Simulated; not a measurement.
# CeB6, PBE +U: a self-consistent calculation at fixed positions

Program: an electronic-structure code (development build), plane waves with its own PAW datasets. The cell matches entry 2103135 of the Crystallography Open Database, at 1.040 times its volume per atom.

## Input

Lengths are in Å, energies in eV and positions fractional. Keys for the starting density, mixing and convergence are left out.

```yaml
crystal:
  lattice:
    - [4.19373735, 0.0, 0.0]
    - [0.0, 4.19373735, 0.0]
    - [0.0, 0.0, 4.19373735]
  atoms:
    - { symbol: Ce, position: [0.5, 0.5, 0.5] }
    - { symbol: B, position: [0.0, 0.0, 0.2963] }
    - { symbol: B, position: [0.0, 0.0, 0.7037] }
    - { symbol: B, position: [0.2963, 0.0, 0.0] }
    - { symbol: B, position: [0.7037, 0.0, 0.0] }
    - { symbol: B, position: [0.0, 0.2963, 0.0] }
    - { symbol: B, position: [0.0, 0.7037, 0.0] }
kpoints:
  mp_grid: { grid: [4, 4, 4], shift: [0.0, 0.0, 0.0] }
magnetization:
  spin_polarized: true
scf:
  occupations: { method: fermi_dirac }
hamiltonian:
  pseudopotentials: { kind: paw }
  xc: pbe
  hubbard: { projectors: atomic, sites: [{ species: Ce, l: f, u_eff: 2.11 }] }
basis:
  ecutwfc: 420
```

## Result

- Free energy: -7513.9528 eV per cell, -1073.4218 eV per atom (its zero depends on the PAW datasets)
- Energy extrapolated to zero smearing: -7513.9259 eV per cell
- Valence electrons: 30
- k-points at the start of the run: 36 (the crystal's symmetry wasn't imposed)
- Spin: collinear
- Total spin moment of the cell: about 1.1 μB

Electrons near each atom are the smooth valence density's integral over a sphere (radii in Å: Ce 1.40, B 1.15). The spheres may overlap, only waves up to 11 Å⁻¹ are summed, and the values aren't ionic charges. The spin moments are the program's own, from other spheres that don't overlap.

| Atom | Electrons | Spin moment, μB |
|---|---|---|
| Ce 1 | 9.25 | 1.03 |
| B 2 | 3.54 | 0.00 |
| B 3 | 3.54 | 0.00 |
| B 4 | 3.54 | 0.00 |
| B 5 | 3.54 | 0.00 |
| B 6 | 3.54 | 0.00 |
| B 7 | 3.54 | 0.00 |

Eigenvalues of the Hubbard occupation matrices (spin up; spin down):

- Ce 1 4f: 0.03 0.03 0.03 0.04 0.04 0.04 0.98; 0.01 0.02 0.02 0.03 0.03 0.03 0.03

Long-wave Fourier components of the smooth valence density, as its integral over the cell times exp(-iG·r), in electrons:

| h k l | d, Å | Re | Im |
|---|---|---|---|
| 0 1 1 | 2.965 | 5.64 | 0.00 |
| 0 1 -1 | 2.965 | 5.64 | 0.00 |
| 1 0 1 | 2.965 | 5.64 | 0.00 |
| 1 0 -1 | 2.965 | 5.64 | 0.00 |
| 1 1 0 | 2.965 | 5.64 | 0.00 |
| 1 -1 0 | 2.965 | 5.64 | 0.00 |
| 1 1 1 | 2.421 | -4.64 | 0.00 |
| 1 1 -1 | 2.421 | -4.64 | 0.00 |
| 1 -1 1 | 2.421 | -4.64 | 0.00 |
| 1 -1 -1 | 2.421 | -4.66 | 0.00 |
| 0 0 2 | 2.097 | 3.41 | 0.00 |
| 0 2 0 | 2.097 | 3.41 | 0.00 |
| 2 0 0 | 2.097 | 3.41 | 0.00 |
| 0 1 2 | 1.875 | -1.21 | 0.00 |

This state isn't known to be the ground state. An open f shell has many self-consistent states, and a run often ends in a higher one.
